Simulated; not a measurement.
# Lu4, PBE: a self-consistent calculation at fixed positions

Program: an electronic-structure code (development build), plane waves with its own PAW datasets. The cell is strained, with displaced atoms. It was generated, and needn't be a real material.

## Input

Lengths are in Å, energies in eV and positions fractional. Keys for the starting density, mixing and convergence are left out.

```yaml
crystal:
  lattice:
    - [5.280118, 3.005759, 0.132214]
    - [-1.805983, 3.085335, 0.009785]
    - [0.097084, 0.073972, 5.433195]
  atoms:
    - { symbol: Lu, position: [0.112663, 0.478231, 0.258055] }
    - { symbol: Lu, position: [0.639304, 0.067733, 0.295579] }
    - { symbol: Lu, position: [0.299315, 0.999166, 0.736397] }
    - { symbol: Lu, position: [0.844789, 0.465352, 0.719973] }
kpoints:
  mp_grid: { grid: [3, 5, 4], shift: [0.0, 0.5, 0.5] }
magnetization:
  spin_polarized: false
scf:
  occupations: { method: fermi_dirac }
  lower_state_search: "off"
hamiltonian:
  pseudopotentials: { kind: paw }
  xc: pbe
basis:
  ecutwfc: 420
```

## Result

- Free energy: -58928.9556 eV per cell, -14732.2389 eV per atom (its zero depends on the PAW datasets)
- Energy extrapolated to zero smearing: -58928.8503 eV per cell
- Valence electrons: 100
- k-points at the start of the run: 30
- Spin: not polarised

Electrons near each atom are the smooth valence density's integral over a sphere (radii in Å: Lu 1.40). The spheres may overlap, only waves up to 11 Å⁻¹ are summed, and the values aren't ionic charges.

| Atom | Electrons |
|---|---|
| Lu 1 | 22.91 |
| Lu 2 | 22.89 |
| Lu 3 | 22.87 |
| Lu 4 | 22.94 |

Long-wave Fourier components of the smooth valence density, as its integral over the cell times exp(-iG·r), in electrons:

| h k l | d, Å | Re | Im |
|---|---|---|---|
| 1 0 0 | 6.071 | 8.46 | -0.14 |
| 0 0 1 | 5.429 | -13.3 | 0.46 |
| 1 0 1 | 4.139 | 5.75 | -3.13 |
| 1 0 -1 | 3.961 | -3.16 | -7.12 |
| 0 1 0 | 3.575 | -1.12 | -14.3 |
| 1 -1 0 | 3.097 | -45.3 | -7.91 |
| 1 1 0 | 3.064 | -30.8 | -6.58 |
| 2 0 0 | 3.035 | -20.8 | -7.97 |
| 0 1 1 | 2.994 | -7.39 | 5.44 |
| 0 1 -1 | 2.978 | 3.69 | 0.20 |
| 0 0 2 | 2.715 | -60.3 | 1.70 |
| 1 -1 1 | 2.710 | 52.0 | 8.92 |
| 2 0 1 | 2.701 | -51.9 | -16.9 |
| 1 1 1 | 2.700 | 56.8 | 6.29 |

This state isn't known to be the ground state.
